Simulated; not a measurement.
# Ga2P4, Hartree-Fock: a self-consistent calculation at fixed positions

Program: an electronic-structure code (development build), plane waves with its own PAW datasets. The cell is a known structure type with other elements put in, at an estimated volume. It was generated, and needn't be a real material.

## Input

Lengths are in Å, energies in eV and positions fractional. Keys for the starting density, mixing and convergence are left out.

```yaml
crystal:
  lattice:
    - [5.228827, 0.0, 0.0]
    - [0.0, 6.020371, 0.0]
    - [0.0, 0.0, 2.933698]
  atoms:
    - { symbol: Ga, position: [0.0, 0.0, 0.0] }
    - { symbol: Ga, position: [0.5, 0.5, 0.5] }
    - { symbol: P, position: [0.1617, 0.3727, 0.0] }
    - { symbol: P, position: [0.8383, 0.6273, 0.0] }
    - { symbol: P, position: [0.6617, 0.1273, 0.5] }
    - { symbol: P, position: [0.3383, 0.8727, 0.5] }
kpoints:
  mp_grid: { grid: [2, 2, 4], shift: [0, 0, 0] }
magnetization:
  spin_polarized: false
scf:
  occupations: { method: cold, width: 0.02 }
hamiltonian:
  pseudopotentials: { kind: paw }
  xc: hf
basis:
  ecutwfc: 420
```

## Result

The hybrid ran on the mesh above. Its free energy and density were then corrected to a 4×3×6 mesh, by adding the change that a PBE run showed between the two meshes.

- Free energy: -10455.3613 eV per cell, -1742.5602 eV per atom (its zero depends on the PAW datasets)
- Valence electrons: 46
- k-points at the start of the run: 12
- Spin: not polarised

Electrons near each atom are the smooth valence density's integral over a sphere (radii in Å: Ga 1.40, P 1.39). The spheres may overlap, only waves up to 11 Å⁻¹ are summed, and the values aren't ionic charges.

| Atom | Electrons |
|---|---|
| Ga 1 | 12.44 |
| Ga 2 | 12.44 |
| P 3 | 4.77 |
| P 4 | 4.77 |
| P 5 | 4.77 |
| P 6 | 4.77 |

Long-wave Fourier components of the smooth valence density, as its integral over the cell times exp(-iG·r), in electrons:

| h k l | d, Å | Re | Im |
|---|---|---|---|
| 1 1 0 | 3.948 | 16.6 | 0.00 |
| 1 -1 0 | 3.948 | 16.6 | 0.00 |
| 0 2 0 | 3.010 | 17.9 | 0.00 |
| 0 1 1 | 2.637 | 13.4 | 0.00 |
| 0 1 -1 | 2.637 | 13.4 | 0.00 |
| 2 0 0 | 2.614 | 14.3 | 0.00 |
| 1 2 0 | 2.609 | 4.31 | 0.00 |
| 1 -2 0 | 2.609 | -4.31 | 0.00 |
| 1 0 1 | 2.558 | 19.0 | 0.00 |
| 1 0 -1 | 2.558 | 19.0 | 0.00 |
| 2 1 0 | 2.398 | -2.54 | 0.00 |
| 2 -1 0 | 2.398 | 2.54 | 0.00 |
| 1 1 1 | 2.355 | -2.06 | 0.00 |
| 1 1 -1 | 2.355 | -2.06 | 0.00 |

This state isn't known to be the ground state.
